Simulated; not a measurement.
# Cl4Pt4S4, r2SCAN: a self-consistent calculation at fixed positions

Program: an electronic-structure code (development build), plane waves with its own PAW datasets. The cell is a known structure type with other elements put in, at an estimated volume. It was generated, and needn't be a real material.

## Input

Lengths are in Å, energies in eV and positions fractional. Keys for the starting density, mixing and convergence are left out.

```yaml
crystal:
  lattice:
    - [6.071304, 0.0, 0.0]
    - [0.0, 6.128837, 0.0]
    - [0.0, 0.0, 6.048089]
  atoms:
    - { symbol: Cl, position: [0.3833, 0.1364, 0.6168] }
    - { symbol: Cl, position: [0.6167, 0.8636, 0.1168] }
    - { symbol: Cl, position: [0.1167, 0.1364, 0.1168] }
    - { symbol: Cl, position: [0.8833, 0.8636, 0.6168] }
    - { symbol: Pt, position: [0.0086, 0.742, 0.0] }
    - { symbol: Pt, position: [0.9914, 0.258, 0.5] }
    - { symbol: Pt, position: [0.4914, 0.742, 0.5] }
    - { symbol: Pt, position: [0.5086, 0.258, 0.0] }
    - { symbol: S, position: [0.6198, 0.3759, 0.382] }
    - { symbol: S, position: [0.3802, 0.6241, 0.882] }
    - { symbol: S, position: [0.8802, 0.3759, 0.882] }
    - { symbol: S, position: [0.1198, 0.6241, 0.382] }
kpoints:
  mp_grid: { grid: [3, 3, 3], shift: [0.5, 0.0, 0.5] }
magnetization:
  spin_polarized: false
scf:
  occupations: { method: cold, width: 0.0123 }
  lower_state_search: "off"
hamiltonian:
  pseudopotentials: { kind: paw }
  xc: r2scan
basis:
  ecutwfc: 500
```

## Result

- Free energy: -58103.1183 eV per cell, -4841.9265 eV per atom (its zero depends on the PAW datasets)
- Energy extrapolated to zero smearing: -58103.1182 eV per cell
- Valence electrons: 124
- k-points at the start of the run: 8
- Spin: not polarised

Electrons near each atom are the smooth valence density's integral over a sphere (radii in Å: Cl 1.28, Pt 1.40, S 1.32). The spheres may overlap, only waves up to 11 Å⁻¹ are summed, and the values aren't ionic charges.

| Atom | Electrons |
|---|---|
| Cl 1 | 6.24 |
| Cl 2 | 6.24 |
| Cl 3 | 6.24 |
| Cl 4 | 6.24 |
| Pt 5 | 16.84 |
| Pt 6 | 16.84 |
| Pt 7 | 16.84 |
| Pt 8 | 16.84 |
| S 9 | 5.23 |
| S 10 | 5.23 |
| S 11 | 5.23 |
| S 12 | 5.23 |

Long-wave Fourier components of the smooth valence density, as its integral over the cell times exp(-iG·r), in electrons:

| h k l | d, Å | Re | Im |
|---|---|---|---|
| 0 1 0 | 6.129 | -1.68 | 0.00 |
| 1 1 0 | 4.313 | 0.61 | 0.00 |
| 1 -1 0 | 4.313 | -0.61 | 0.00 |
| 1 1 1 | 3.512 | -1.79 | 37.1 |
| 1 1 -1 | 3.512 | 1.79 | 37.1 |
| 1 -1 1 | 3.512 | 1.79 | -37.1 |
| 1 -1 -1 | 3.512 | -1.79 | -37.1 |
| 0 2 0 | 3.064 | -45.7 | 0.00 |
| 2 0 0 | 3.036 | 45.5 | 0.00 |
| 0 0 2 | 3.024 | 45.8 | -3.65 |
| 1 2 0 | 2.736 | -13.9 | 0.00 |
| 1 -2 0 | 2.736 | 13.9 | 0.00 |
| 2 1 0 | 2.720 | -1.65 | 0.00 |
| 2 -1 0 | 2.720 | -1.65 | 0.00 |

This state isn't known to be the ground state.
